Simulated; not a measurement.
# Sm3NInIr4Sn2, a composed functional: a self-consistent calculation at fixed positions

Program: an electronic-structure code (development build), plane waves with its own PAW datasets. The cell is a stack of two films. It was generated, and needn't be a real material.

## Input

Lengths are in Å, energies in eV and positions fractional. Keys for the starting density, mixing and convergence are left out.

```yaml
crystal:
  lattice:
    - [5.074924, -0.177279, 0.026346]
    - [-0.25071, 7.373971, 0.028007]
    - [0.035538, 0.026714, 7.122774]
  atoms:
    - { symbol: Sm, position: [0.035294, 0.788176, 0.316103] }
    - { symbol: Sm, position: [0.560059, 0.050216, 0.097222] }
    - { symbol: Sm, position: [0.010418, 0.319563, 0.369371] }
    - { symbol: "N", position: [0.044344, 0.040026, 0.102453] }
    - { symbol: In, position: [0.48417, 0.575948, 0.093076] }
    - { symbol: Ir, position: [0.790942, 0.242934, 0.805847] }
    - { symbol: Ir, position: [0.525659, 0.516378, 0.573323] }
    - { symbol: Ir, position: [0.339097, 0.250993, 0.806125] }
    - { symbol: Ir, position: [0.037509, 0.027537, 0.600333] }
    - { symbol: Sn, position: [0.547862, 0.867359, 0.781336] }
    - { symbol: Sn, position: [0.058133, 0.629458, 0.796306] }
kpoints:
  mp_grid: { grid: [4, 3, 3], shift: [0.5, 0.0, 0.5] }
magnetization:
  spin_polarized: false
scf:
  occupations: { method: fermi_dirac }
  lower_state_search: "off"
hamiltonian:
  pseudopotentials: { kind: paw }
  xc:
    exchange: { pbe: { weight: 1.0, kappa: 0.726, mu: 0.227 } }
    correlation: pbe
basis:
  ecutwfc: 420
```

## Result

- Free energy: -90555.0030 eV per cell, -8232.2730 eV per atom (its zero depends on the PAW datasets)
- Energy extrapolated to zero smearing: -90553.8358 eV per cell
- Valence electrons: 162
- k-points at the start of the run: 18
- Spin: not polarised

Electrons near each atom are the smooth valence density's integral over a sphere (radii in Å: Sm 1.40, N 1.02, In 1.40, Ir 1.40, Sn 1.40). The spheres may overlap, only waves up to 11 Å⁻¹ are summed, and the values aren't ionic charges.

| Atom | Electrons |
|---|---|
| Sm 1 | 13.78 |
| Sm 2 | 13.95 |
| Sm 3 | 13.69 |
| N 4 | 4.54 |
| In 5 | 11.39 |
| Ir 6 | 16.10 |
| Ir 7 | 15.67 |
| Ir 8 | 16.05 |
| Ir 9 | 15.98 |
| Sn 10 | 12.32 |
| Sn 11 | 12.13 |

Long-wave Fourier components of the smooth valence density, as its integral over the cell times exp(-iG·r), in electrons:

| h k l | d, Å | Re | Im |
|---|---|---|---|
| 0 1 0 | 7.361 | 5.32 | -12.8 |
| 0 0 1 | 7.122 | 0.11 | 28.7 |
| 0 1 1 | 5.139 | 22.3 | -2.85 |
| 0 1 -1 | 5.098 | -4.94 | -1.57 |
| 1 0 0 | 5.066 | 2.52 | -1.26 |
| 1 -1 0 | 4.314 | 7.88 | 5.52 |
| 1 0 1 | 4.149 | -26.1 | -7.66 |
| 1 0 -1 | 4.108 | -22.4 | 15.2 |
| 1 1 0 | 4.045 | 16.3 | 1.72 |
| 1 -1 1 | 3.697 | -21.2 | 3.54 |
| 1 -1 -1 | 3.683 | -19.9 | 2.14 |
| 0 2 0 | 3.680 | -0.96 | -9.97 |
| 0 0 2 | 3.561 | -22.4 | -0.32 |
| 1 1 1 | 3.537 | -16.7 | 11.3 |

This state isn't known to be the ground state.
